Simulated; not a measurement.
# CB2TbPb2, a composed functional: a self-consistent calculation at fixed positions

Program: an electronic-structure code (development build), plane waves with its own PAW datasets. The cell is a known structure type with other elements put in, then strained and with its atoms displaced. It was generated, and needn't be a real material.

## Input

Lengths are in Å, energies in eV and positions fractional. Keys for the starting density, mixing and convergence are left out.

```yaml
crystal:
  lattice:
    - [-0.018692, 4.323939, 0.048056]
    - [4.32098, -0.018692, -0.002138]
    - [2.154292, 2.081856, -6.194091]
  atoms:
    - { symbol: C, position: [0.993132, 0.999511, 0.986504] }
    - { symbol: B, position: [0.173435, 0.13091, 0.703458] }
    - { symbol: B, position: [0.843225, 0.826348, 0.318085] }
    - { symbol: Tb, position: [0.507822, 0.457356, 0.037274] }
    - { symbol: Pb, position: [0.755092, 0.225995, 0.502674] }
    - { symbol: Pb, position: [0.242217, 0.699199, 0.517774] }
kpoints:
  mp_grid: { grid: [5, 5, 3], shift: [0.5, 0.0, 0.0] }
magnetization:
  spin_polarized: false
scf:
  occupations: { method: fermi_dirac, width: 0.0323 }
  lower_state_search: standard
hamiltonian:
  pseudopotentials: { kind: paw }
  xc: { exchange: r2scan, correlation: pbe }
basis:
  ecutwfc: 500
```

## Result

- Free energy: -34346.8046 eV per cell, -5724.4674 eV per atom (its zero depends on the PAW datasets)
- Energy extrapolated to zero smearing: -34346.7919 eV per cell
- Valence electrons: 57
- k-points at the start of the run: 38
- Spin: not polarised

Electrons near each atom are the smooth valence density's integral over a sphere (radii in Å: C 1.06, B 1.15, Tb 1.40, Pb 1.40). The spheres may overlap, only waves up to 11 Å⁻¹ are summed, and the values aren't ionic charges.

| Atom | Electrons |
|---|---|
| C 1 | 3.46 |
| B 2 | 2.70 |
| B 3 | 2.52 |
| Tb 4 | 16.60 |
| Pb 5 | 12.29 |
| Pb 6 | 12.29 |

Long-wave Fourier components of the smooth valence density, as its integral over the cell times exp(-iG·r), in electrons:

| h k l | d, Å | Re | Im |
|---|---|---|---|
| 0 0 1 | 6.216 | -5.75 | -1.87 |
| 1 0 0 | 4.112 | -8.08 | 0.74 |
| 0 1 1 | 4.082 | -7.91 | 0.08 |
| 0 1 0 | 4.080 | -9.65 | -3.77 |
| 1 0 1 | 4.055 | -7.71 | 4.03 |
| 0 0 2 | 3.108 | 26.5 | -6.68 |
| 1 -1 0 | 3.069 | 1.24 | -0.61 |
| 1 1 1 | 3.043 | 1.73 | -2.55 |
| 1 0 -1 | 3.026 | -13.1 | -2.38 |
| 0 1 2 | 2.992 | -11.5 | 2.74 |
| 0 1 -1 | 2.990 | -8.49 | -5.77 |
| 1 0 2 | 2.958 | -11.0 | 6.81 |
| 1 -1 -1 | 2.770 | 25.5 | -3.06 |
| 1 1 0 | 2.750 | 24.8 | 5.64 |

This state isn't known to be the ground state.
